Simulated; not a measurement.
# La3Mg3Tl3, r2SCAN: a self-consistent calculation at fixed positions

Program: an electronic-structure code (development build), plane waves with its own PAW datasets. The cell matches entry 7222792 of the Crystallography Open Database, at 0.971 times its volume per atom.

## Input

Lengths are in Å, energies in eV and positions fractional. Keys for the starting density, mixing and convergence are left out.

```yaml
crystal:
  lattice:
    - [7.737487, 0.0, 0.0]
    - [-3.868744, 6.700864, 0.0]
    - [0.0, 0.0, 4.732217]
  atoms:
    - { symbol: La, position: [0.42374, 0.0, 0.0] }
    - { symbol: La, position: [0.57626, 0.57626, 0.0] }
    - { symbol: La, position: [0.0, 0.42374, 0.0] }
    - { symbol: Mg, position: [0.7552, 0.0, 0.5] }
    - { symbol: Mg, position: [0.2448, 0.2448, 0.5] }
    - { symbol: Mg, position: [0.0, 0.7552, 0.5] }
    - { symbol: Tl, position: [0.0, 0.0, 0.0] }
    - { symbol: Tl, position: [0.6667, 0.3333, 0.5] }
    - { symbol: Tl, position: [0.3333, 0.6667, 0.5] }
kpoints:
  mp_grid: { grid: [3, 3, 4], shift: [0.0, 0.0, 0.0] }
magnetization:
  spin_polarized: false
scf:
  occupations: { method: cold, width: 0.0114 }
  lower_state_search: "off"
hamiltonian:
  pseudopotentials: { kind: paw }
  xc: r2scan
basis:
  ecutwfc: 500
```

## Result

- Free energy: -58953.1788 eV per cell, -6550.3532 eV per atom (its zero depends on the PAW datasets)
- Energy extrapolated to zero smearing: -58953.1787 eV per cell
- Valence electrons: 102
- k-points at the start of the run: 12
- Spin: not polarised

Electrons near each atom are the smooth valence density's integral over a sphere (radii in Å: La 1.40, Mg 1.40, Tl 1.40). The spheres may overlap, only waves up to 11 Å⁻¹ are summed, and the values aren't ionic charges.

| Atom | Electrons |
|---|---|
| La 1 | 8.18 |
| La 2 | 8.18 |
| La 3 | 8.18 |
| Mg 4 | 8.90 |
| Mg 5 | 8.90 |
| Mg 6 | 8.90 |
| Tl 7 | 11.48 |
| Tl 8 | 11.55 |
| Tl 9 | 11.55 |

Long-wave Fourier components of the smooth valence density, as its integral over the cell times exp(-iG·r), in electrons:

| h k l | d, Å | Re | Im |
|---|---|---|---|
| 0 1 0 | 6.701 | 2.90 | 0.00 |
| 1 0 0 | 6.701 | 2.90 | 0.00 |
| 1 -1 0 | 6.701 | 2.89 | 0.00 |
| 0 0 1 | 4.732 | -14.3 | 0.00 |
| 1 1 0 | 3.869 | 12.3 | 5.32 |
| 1 -2 0 | 3.869 | 12.3 | 5.32 |
| 2 -1 0 | 3.869 | 12.3 | -5.32 |
| 0 1 1 | 3.865 | 4.80 | 0.00 |
| 0 1 -1 | 3.865 | 4.80 | 0.00 |
| 1 0 1 | 3.865 | 4.80 | 0.00 |
| 1 0 -1 | 3.865 | 4.80 | 0.00 |
| 1 -1 1 | 3.865 | 4.81 | 0.00 |
| 1 -1 -1 | 3.865 | 4.81 | 0.00 |
| 0 2 0 | 3.350 | 2.57 | 0.00 |

This state isn't known to be the ground state.
